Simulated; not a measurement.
# CsCd4As3Pb3Tb, r2SCAN: a self-consistent calculation at fixed positions

Program: an electronic-structure code (development build), plane waves with its own PAW datasets. The cell is a stack of two films. It was generated, and needn't be a real material.

## Input

Lengths are in Å, energies in eV and positions fractional. Keys for the starting density, mixing and convergence are left out.

```yaml
crystal:
  lattice:
    - [4.537363, -0.017104, 0.023465]
    - [-0.017104, 4.653089, 0.036222]
    - [0.080183, 0.123773, 15.888039]
  atoms:
    - { symbol: Cs, position: [0.848927, 0.880736, 0.36803] }
    - { symbol: Cd, position: [0.870349, 0.386555, 0.160407] }
    - { symbol: Cd, position: [0.411535, 0.821805, 0.152208] }
    - { symbol: Cd, position: [0.84999, 0.337401, 0.564995] }
    - { symbol: Cd, position: [0.391151, 0.849558, 0.579528] }
    - { symbol: As, position: [0.387521, 0.358194, 0.245598] }
    - { symbol: As, position: [0.435806, 0.349677, 0.495156] }
    - { symbol: As, position: [0.93009, 0.874719, 0.057355] }
    - { symbol: Pb, position: [0.94746, 0.650851, 0.87614] }
    - { symbol: Pb, position: [0.936363, 0.137061, 0.734465] }
    - { symbol: Pb, position: [0.395943, 0.11817, 0.910198] }
    - { symbol: Tb, position: [0.395543, 0.639479, 0.730152] }
kpoints:
  mp_grid: { grid: [4, 4, 2], shift: [0.5, 0.0, 0.5] }
magnetization:
  spin_polarized: false
scf:
  occupations: { method: fermi_dirac }
  lower_state_search: standard
hamiltonian:
  pseudopotentials: { kind: paw }
  xc: r2scan
basis:
  ecutwfc: 500
```

## Result

- Free energy: -99066.5684 eV per cell, -8255.5474 eV per atom (its zero depends on the PAW datasets)
- Energy extrapolated to zero smearing: -99066.4306 eV per cell
- Valence electrons: 195
- k-points at the start of the run: 16
- Spin: not polarised

Electrons near each atom are the smooth valence density's integral over a sphere (radii in Å: Cs 1.40, Cd 1.40, As 1.40, Pb 1.40, Tb 1.40). The spheres may overlap, only waves up to 11 Å⁻¹ are summed, and the values aren't ionic charges.

| Atom | Electrons |
|---|---|
| Cs 1 | 6.70 |
| Cd 2 | 18.76 |
| Cd 3 | 18.76 |
| Cd 4 | 18.99 |
| Cd 5 | 18.89 |
| As 6 | 14.10 |
| As 7 | 14.33 |
| As 8 | 13.98 |
| Pb 9 | 12.09 |
| Pb 10 | 12.19 |
| Pb 11 | 11.95 |
| Tb 12 | 16.91 |

Long-wave Fourier components of the smooth valence density, as its integral over the cell times exp(-iG·r), in electrons:

| h k l | d, Å | Re | Im |
|---|---|---|---|
| 0 0 1 | 15.886 | -2.19 | 6.62 |
| 0 0 2 | 7.943 | -5.21 | -48.4 |
| 0 0 3 | 5.295 | -44.0 | 17.2 |
| 0 1 0 | 4.653 | -7.84 | 0.97 |
| 1 0 0 | 4.537 | -13.0 | -5.08 |
| 0 1 1 | 4.484 | 4.41 | 24.2 |
| 0 1 -1 | 4.446 | 19.8 | 13.7 |
| 1 0 1 | 4.375 | 25.6 | 6.43 |
| 1 0 -1 | 4.351 | 14.9 | -0.70 |
| 0 1 2 | 4.042 | 20.8 | -0.75 |
| 0 1 -2 | 3.987 | 7.22 | -4.79 |
| 0 0 4 | 3.971 | -3.63 | 0.28 |
| 1 0 2 | 3.957 | 7.97 | 14.7 |
| 1 0 -2 | 3.922 | 0.76 | 4.91 |

This state isn't known to be the ground state.
